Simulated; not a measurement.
# NO2SSiC2H7, r2SCAN: a self-consistent calculation at fixed positions

Program: an electronic-structure code (development build), plane waves with its own PAW datasets. The system is an isolated atom, molecule or cluster in a periodic box.

## Input

Lengths are in Å, energies in eV and positions fractional. Keys for the starting density, mixing and convergence are left out.

```yaml
crystal:
  lattice:
    - [14.851053, 0.0, 0.0]
    - [0.0, 14.759757, 0.0]
    - [0.0, 0.0, 18.7246]
  atoms:
    - { symbol: "N", position: [0.56110406, 0.465162451, 0.462473489] }
    - { symbol: O, position: [0.519321112, 0.390982433, 0.497085232] }
    - { symbol: S, position: [0.535899275, 0.39005737, 0.583109742] }
    - { symbol: O, position: [0.467021244, 0.476969089, 0.605233018] }
    - { symbol: Si, position: [0.478010945, 0.524922497, 0.408730795] }
    - { symbol: C, position: [0.428720342, 0.469382727, 0.348047847] }
    - { symbol: C, position: [0.523936655, 0.545918788, 0.641850632] }
    - { symbol: H, position: [0.613285852, 0.453771126, 0.439994078] }
    - { symbol: H, position: [0.461040337, 0.610893845, 0.411473353] }
    - { symbol: H, position: [0.439654604, 0.389106155, 0.345649922] }
    - { symbol: H, position: [0.386714148, 0.495524807, 0.306714828] }
    - { symbol: H, position: [0.572454083, 0.565632155, 0.606567266] }
    - { symbol: H, position: [0.488176478, 0.590658137, 0.661066395] }
    - { symbol: H, position: [0.552006249, 0.509140911, 0.693285172] }
kpoints:
  mp_grid: { grid: [1, 1, 1], shift: [0.0, 0.0, 0.0] }
magnetization:
  spin_polarized: false
scf:
  occupations: { method: fermi_dirac }
  lower_state_search: "off"
hamiltonian:
  pseudopotentials: { kind: paw }
  xc: r2scan
basis:
  ecutwfc: 500
```

## Result

- Free energy: -3673.7576 eV per cell, -262.4113 eV per atom (its zero depends on the PAW datasets)
- Energy extrapolated to zero smearing: -3673.7576 eV per cell
- Valence electrons: 42
- k-points at the start of the run: 1
- Spin: not polarised

Electrons near each atom are the smooth valence density's integral over a sphere (radii in Å: N 1.02, O 0.95, S 1.32, Si 1.40, C 1.06, H 0.66). The spheres may overlap, only waves up to 11 Å⁻¹ are summed, and the values aren't ionic charges.

| Atom | Electrons |
|---|---|
| N 1 | 5.53 |
| O 2 | 5.90 |
| S 3 | 6.17 |
| O 4 | 5.82 |
| Si 5 | 4.77 |
| C 6 | 4.35 |
| C 7 | 4.79 |
| H 8 | 1.22 |
| H 9 | 0.84 |
| H 10 | 0.74 |
| H 11 | 0.88 |
| H 12 | 0.98 |
| H 13 | 1.14 |
| H 14 | 0.79 |

Long-wave Fourier components of the smooth valence density, as its integral over the cell times exp(-iG·r), in electrons:

| h k l | d, Å | Re | Im |
|---|---|---|---|
| 0 0 1 | 18.725 | -32.9 | 2.80 |
| 1 0 0 | 14.851 | -39.1 | 0.93 |
| 0 1 0 | 14.760 | -37.2 | -7.87 |
| 1 0 1 | 11.636 | 27.9 | -5.09 |
| 1 0 -1 | 11.636 | 33.6 | 1.40 |
| 0 1 1 | 11.591 | 28.6 | 5.14 |
| 0 1 -1 | 11.591 | 28.9 | 9.61 |
| 1 1 0 | 10.469 | 35.5 | 6.81 |
| 1 -1 0 | 10.469 | 33.6 | -7.93 |
| 0 0 2 | 9.362 | 12.8 | -4.37 |
| 1 1 1 | 9.138 | -25.5 | -2.58 |
| 1 1 -1 | 9.138 | -30.6 | -8.44 |
| 1 -1 1 | 9.138 | -23.3 | 10.8 |
| 1 -1 -1 | 9.138 | -28.2 | 5.96 |

This state isn't known to be the ground state.
